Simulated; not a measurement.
# Cu2S2, a composed functional: a self-consistent calculation at fixed positions

Program: an electronic-structure code (development build), plane waves with its own PAW datasets. The cell is a known structure type with other elements put in, at an estimated volume. It was generated, and needn't be a real material.

## Input

Lengths are in Å, energies in eV and positions fractional. Keys for the starting density, mixing and convergence are left out.

```yaml
crystal:
  lattice:
    - [3.19134739, 0.0, 0.0]
    - [-1.5956732, 2.76379111, 0.0]
    - [0.0, 0.0, 6.2473623]
  atoms:
    - { symbol: Cu, position: [0.3333, 0.6667, 0.25], spin: 1.0 }
    - { symbol: Cu, position: [0.6666, 0.3333, 0.75], spin: -1.0 }
    - { symbol: S, position: [0.0, 0.0, 0.0] }
    - { symbol: S, position: [0.0, 0.0, 0.5] }
kpoints:
  mp_grid: { grid: [6, 6, 3], shift: [0, 0, 0] }
magnetization:
  spin_polarized: true
scf:
  occupations: { method: gaussian, width: 0.0729 }
hamiltonian:
  pseudopotentials: { kind: paw }
  xc: { preset: r2scan0, exx: 0.359 }
basis:
  ecutwfc: 500
```

## Result

- Free energy: -15066.3011 eV per cell, -3766.5753 eV per atom (its zero depends on the PAW datasets)
- Energy extrapolated to zero smearing: -15066.3011 eV per cell
- Valence electrons: 50
- k-points at the start of the run: 40
- Spin: collinear
- Total spin moment of the cell: about -0.1 μB

Electrons near each atom are the smooth valence density's integral over a sphere (radii in Å: Cu 1.40, S 1.32). The spheres may overlap, only waves up to 11 Å⁻¹ are summed, and the values aren't ionic charges. The spin moments are the program's own, from other spheres that don't overlap.

| Atom | Electrons | Spin moment, μB |
|---|---|---|
| Cu 1 | 18.77 | -0.02 |
| Cu 2 | 18.77 | -0.02 |
| S 3 | 5.39 | -0.03 |
| S 4 | 5.39 | -0.03 |

Long-wave Fourier components of the smooth valence density, as its integral over the cell times exp(-iG·r), in electrons:

| h k l | d, Å | Re | Im |
|---|---|---|---|
| 0 0 2 | 3.124 | -24.2 | 0.00 |
| 0 1 0 | 2.764 | -9.64 | 0.00 |
| 1 0 0 | 2.764 | -9.64 | 0.00 |
| 1 -1 0 | 2.764 | -9.63 | 0.00 |
| 0 1 1 | 2.527 | 23.3 | 0.00 |
| 0 1 -1 | 2.527 | -23.3 | 0.00 |
| 1 0 1 | 2.527 | -23.3 | -0.01 |
| 1 0 -1 | 2.527 | 23.3 | 0.01 |
| 1 -1 1 | 2.527 | 23.3 | 0.01 |
| 1 -1 -1 | 2.527 | -23.3 | -0.01 |
| 0 1 2 | 2.070 | 13.6 | 0.00 |
| 0 1 -2 | 2.070 | 13.6 | 0.00 |
| 1 0 2 | 2.070 | 13.6 | 0.00 |
| 1 0 -2 | 2.070 | 13.6 | 0.00 |

This state isn't known to be the ground state.
